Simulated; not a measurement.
# La2Si4Co4, r2SCAN: a self-consistent calculation at fixed positions

Program: an electronic-structure code (development build), plane waves with its own PAW datasets. The cell is disordered. It was generated, and needn't be a real material.

## Input

Lengths are in Å, energies in eV and positions fractional. Keys for the starting density, mixing and convergence are left out.

```yaml
crystal:
  lattice:
    - [5.524861, 0.702188, 1.253378]
    - [0.524355, 5.061341, 0.046659]
    - [-0.558427, -0.832412, 5.795887]
  atoms:
    - { symbol: La, position: [0.621931, 0.720411, 0.487165] }
    - { symbol: La, position: [0.060066, 0.033999, 0.373869] }
    - { symbol: Si, position: [0.337898, 0.112632, 0.985226] }
    - { symbol: Si, position: [0.623286, 0.251071, 0.690267] }
    - { symbol: Si, position: [0.676333, 0.824906, 0.025428] }
    - { symbol: Si, position: [0.457389, 0.528167, 0.079401] }
    - { symbol: Co, position: [0.487795, 0.229677, 0.335044] }
    - { symbol: Co, position: [0.225279, 0.712482, 0.82128] }
    - { symbol: Co, position: [0.932003, 0.451468, 0.775589] }
    - { symbol: Co, position: [0.047929, 0.501587, 0.152049] }
kpoints:
  mp_grid: { grid: [3, 4, 3], shift: [0.0, 0.5, 0.0] }
magnetization:
  spin_polarized: false
scf:
  occupations: { method: gaussian, width: 0.0186 }
  lower_state_search: "off"
hamiltonian:
  pseudopotentials: { kind: paw }
  xc: r2scan
basis:
  ecutwfc: 500
```

## Result

- Free energy: -35608.2897 eV per cell, -3560.8290 eV per atom (its zero depends on the PAW datasets)
- Energy extrapolated to zero smearing: -35608.2884 eV per cell
- Valence electrons: 106
- k-points at the start of the run: 18
- Spin: not polarised

Electrons near each atom are the smooth valence density's integral over a sphere (radii in Å: La 1.40, Si 1.40, Co 1.39). The spheres may overlap, only waves up to 11 Å⁻¹ are summed, and the values aren't ionic charges.

| Atom | Electrons |
|---|---|
| La 1 | 8.58 |
| La 2 | 8.42 |
| Si 3 | 3.95 |
| Si 4 | 3.74 |
| Si 5 | 3.83 |
| Si 6 | 4.05 |
| Co 7 | 17.10 |
| Co 8 | 16.75 |
| Co 9 | 16.87 |
| Co 10 | 16.94 |

Long-wave Fourier components of the smooth valence density, as the integral over the cell of the density times exp(-iG·r), in electrons:

| h k l | d, Å | Re | Im |
|---|---|---|---|
| 0 0 1 | 5.762 | 3.64 | -2.07 |
| 1 0 0 | 5.506 | 10.0 | -10.7 |
| 0 1 0 | 4.886 | -24.8 | -0.56 |
| 1 0 1 | 4.302 | 15.6 | 0.90 |
| 1 1 0 | 4.196 | -12.8 | 6.67 |
| 0 1 -1 | 4.087 | 3.28 | 18.8 |
| 1 0 -1 | 3.722 | 15.2 | -22.1 |
| 1 1 -1 | 3.453 | -20.3 | -10.2 |
| 0 1 1 | 3.448 | -31.8 | 0.34 |
| 1 1 1 | 3.334 | 11.6 | 13.3 |
| 1 -1 0 | 3.280 | -30.0 | -8.61 |
| 1 -1 1 | 3.133 | -25.1 | -10.9 |
| 0 0 2 | 2.881 | -24.3 | 15.4 |
| 2 0 0 | 2.753 | 20.7 | -5.73 |

This state isn't known to be the ground state. Spin polarisation was switched off, and a magnetic state may lie much lower.
